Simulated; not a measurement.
# Hg3CdS4Br4Au4, PBE: a self-consistent calculation at fixed positions

Program: an electronic-structure code (development build), plane waves with its own PAW datasets. The cell is a crystal's, with a point defect. It was generated, and needn't be a real material.

## Input

Lengths are in Å, energies in eV and positions fractional. Keys for the starting density, mixing and convergence are left out.

```yaml
crystal:
  lattice:
    - [10.027915, 0.054015, 0.443156]
    - [0.048379, 9.188516, 0.110056]
    - [0.183932, 0.051, 4.041087]
  atoms:
    - { symbol: Hg, position: [0.249828, 0.715311, 0.491115] }
    - { symbol: Cd, position: [0.747564, 0.283807, 0.494376] }
    - { symbol: S, position: [0.002958, 0.7241, 0.510308] }
    - { symbol: S, position: [0.993735, 0.275771, 0.493105] }
    - { symbol: S, position: [0.505044, 0.270767, 0.494755] }
    - { symbol: S, position: [0.487348, 0.718122, 0.504947] }
    - { symbol: Hg, position: [0.495388, 0.496825, 0.494534] }
    - { symbol: Hg, position: [0.996801, 0.501787, 0.506752] }
    - { symbol: Br, position: [0.249352, 0.049381, 0.998307] }
    - { symbol: Br, position: [0.748084, 0.953658, 0.999475] }
    - { symbol: Br, position: [0.246937, 0.475327, 0.003751] }
    - { symbol: Br, position: [0.749835, 0.526339, 0.989803] }
    - { symbol: Au, position: [0.088365, 0.30389, 0.005857] }
    - { symbol: Au, position: [0.921713, 0.700635, 0.004403] }
    - { symbol: Au, position: [0.579159, 0.698117, 0.999887] }
    - { symbol: Au, position: [0.419175, 0.301306, 0.005156] }
kpoints:
  mp_grid: { grid: [2, 2, 5], shift: [0.0, 0.5, 0.0] }
magnetization:
  spin_polarized: true
scf:
  occupations: { method: fermi_dirac, width: 0.0276 }
hamiltonian:
  pseudopotentials: { kind: paw }
  xc: pbe
total_charge: -1
basis:
  ecutwfc: 420
```

## Result

- Free energy: -117010.7869 eV per cell, -7313.1742 eV per atom (its zero depends on the PAW datasets)
- Energy extrapolated to zero smearing: -117010.7781 eV per cell
- Valence electrons: 209
- k-points at the start of the run: 10
- Spin: collinear, with every site's spin moment under 0.01 μB

Electrons near each atom are the smooth valence density's integral over a sphere (radii in Å: Hg 1.40, Cd 1.40, S 1.32, Br 1.40, Au 1.40). The spheres may overlap, only waves up to 11 Å⁻¹ are summed, and the values aren't ionic charges.

| Atom | Electrons |
|---|---|
| Hg 1 | 18.70 |
| Cd 2 | 18.76 |
| S 3 | 6.37 |
| S 4 | 6.19 |
| S 5 | 6.21 |
| S 6 | 6.31 |
| Hg 7 | 19.48 |
| Hg 8 | 19.47 |
| Br 9 | 6.07 |
| Br 10 | 6.05 |
| Br 11 | 6.65 |
| Br 12 | 6.55 |
| Au 13 | 18.44 |
| Au 14 | 18.43 |
| Au 15 | 18.38 |
| Au 16 | 18.40 |

Long-wave Fourier components of the smooth valence density, as its integral over the cell times exp(-iG·r), in electrons:

| h k l | d, Å | Re | Im |
|---|---|---|---|
| 1 0 0 | 9.997 | -0.57 | -1.41 |
| 0 1 0 | 9.186 | -72.2 | -0.26 |
| 1 1 0 | 6.795 | -0.97 | 2.29 |
| 1 -1 0 | 6.734 | 1.04 | -0.61 |
| 2 0 0 | 4.998 | 29.3 | 0.46 |
| 0 2 0 | 4.593 | -44.6 | 0.11 |
| 2 1 0 | 4.407 | -38.5 | 1.24 |
| 2 -1 0 | 4.374 | -35.6 | -2.98 |
| 1 2 0 | 4.188 | 2.02 | -0.16 |
| 1 -2 0 | 4.160 | -1.06 | 0.15 |
| 0 0 1 | 4.028 | -1.63 | -2.35 |
| 1 0 1 | 3.858 | -1.00 | -0.49 |
| 0 1 1 | 3.722 | 19.0 | 1.42 |
| 0 1 -1 | 3.657 | 20.6 | 0.50 |

This state isn't known to be the ground state.
